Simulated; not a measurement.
# Ge4Pt4, a composed functional: a self-consistent calculation at fixed positions

Program: an electronic-structure code (development build), plane waves with its own PAW datasets. The cell is a known structure type with other elements put in, at an estimated volume. It was generated, and needn't be a real material.

## Input

Lengths are in Å, energies in eV and positions fractional. Keys for the starting density, mixing and convergence are left out.

```yaml
crystal:
  lattice:
    - [6.060333, 0.0, 0.0]
    - [0.0, 5.713063, 0.0]
    - [0.0, 0.0, 3.674512]
  atoms:
    - { symbol: Ge, position: [0.583, 0.177, 0.25] }
    - { symbol: Ge, position: [0.417, 0.823, 0.75] }
    - { symbol: Ge, position: [0.083, 0.323, 0.75] }
    - { symbol: Ge, position: [0.917, 0.677, 0.25] }
    - { symbol: Pt, position: [0.1922, 0.9956, 0.25] }
    - { symbol: Pt, position: [0.8078, 0.0044, 0.75] }
    - { symbol: Pt, position: [0.6922, 0.5044, 0.75] }
    - { symbol: Pt, position: [0.3078, 0.4956, 0.25] }
kpoints:
  mp_grid: { grid: [3, 3, 5], shift: [0.0, 0.5, 0.5] }
magnetization:
  spin_polarized: false
scf:
  occupations: { method: fermi_dirac, width: 0.1376 }
  lower_state_search: "off"
hamiltonian:
  pseudopotentials: { kind: paw }
  xc:
    exchange: { pbe: { weight: 1.0, kappa: 0.731, mu: 0.1229 } }
    correlation: lda
basis:
  ecutwfc: 420
```

## Result

- Free energy: -66963.7236 eV per cell, -8370.4655 eV per atom (its zero depends on the PAW datasets)
- Energy extrapolated to zero smearing: -66963.6624 eV per cell
- Valence electrons: 128
- k-points at the start of the run: 12
- Spin: not polarised

Electrons near each atom are the smooth valence density's integral over a sphere (radii in Å: Ge 1.40, Pt 1.40). The spheres may overlap, only waves up to 11 Å⁻¹ are summed, and the values aren't ionic charges.

| Atom | Electrons |
|---|---|
| Ge 1 | 13.30 |
| Ge 2 | 13.30 |
| Ge 3 | 13.30 |
| Ge 4 | 13.30 |
| Pt 5 | 17.27 |
| Pt 6 | 17.27 |
| Pt 7 | 17.27 |
| Pt 8 | 17.27 |

Long-wave Fourier components of the smooth valence density, as its integral over the cell times exp(-iG·r), in electrons:

| h k l | d, Å | Re | Im |
|---|---|---|---|
| 1 1 0 | 4.157 | 2.16 | 0.00 |
| 1 -1 0 | 4.157 | 2.16 | 0.00 |
| 1 0 1 | 3.142 | -22.6 | 0.00 |
| 1 0 -1 | 3.142 | 22.6 | 0.00 |
| 2 0 0 | 3.030 | -13.4 | 0.00 |
| 0 2 0 | 2.857 | 18.7 | 0.00 |
| 1 1 1 | 2.753 | 28.9 | 0.00 |
| 1 1 -1 | 2.753 | -28.9 | 0.00 |
| 1 -1 1 | 2.753 | -28.9 | 0.00 |
| 1 -1 -1 | 2.753 | 28.9 | 0.00 |
| 2 1 0 | 2.677 | -27.2 | 0.00 |
| 2 -1 0 | 2.677 | 27.2 | 0.00 |
| 1 2 0 | 2.584 | 16.0 | 0.00 |
| 1 -2 0 | 2.584 | -16.0 | 0.00 |

This state isn't known to be the ground state.
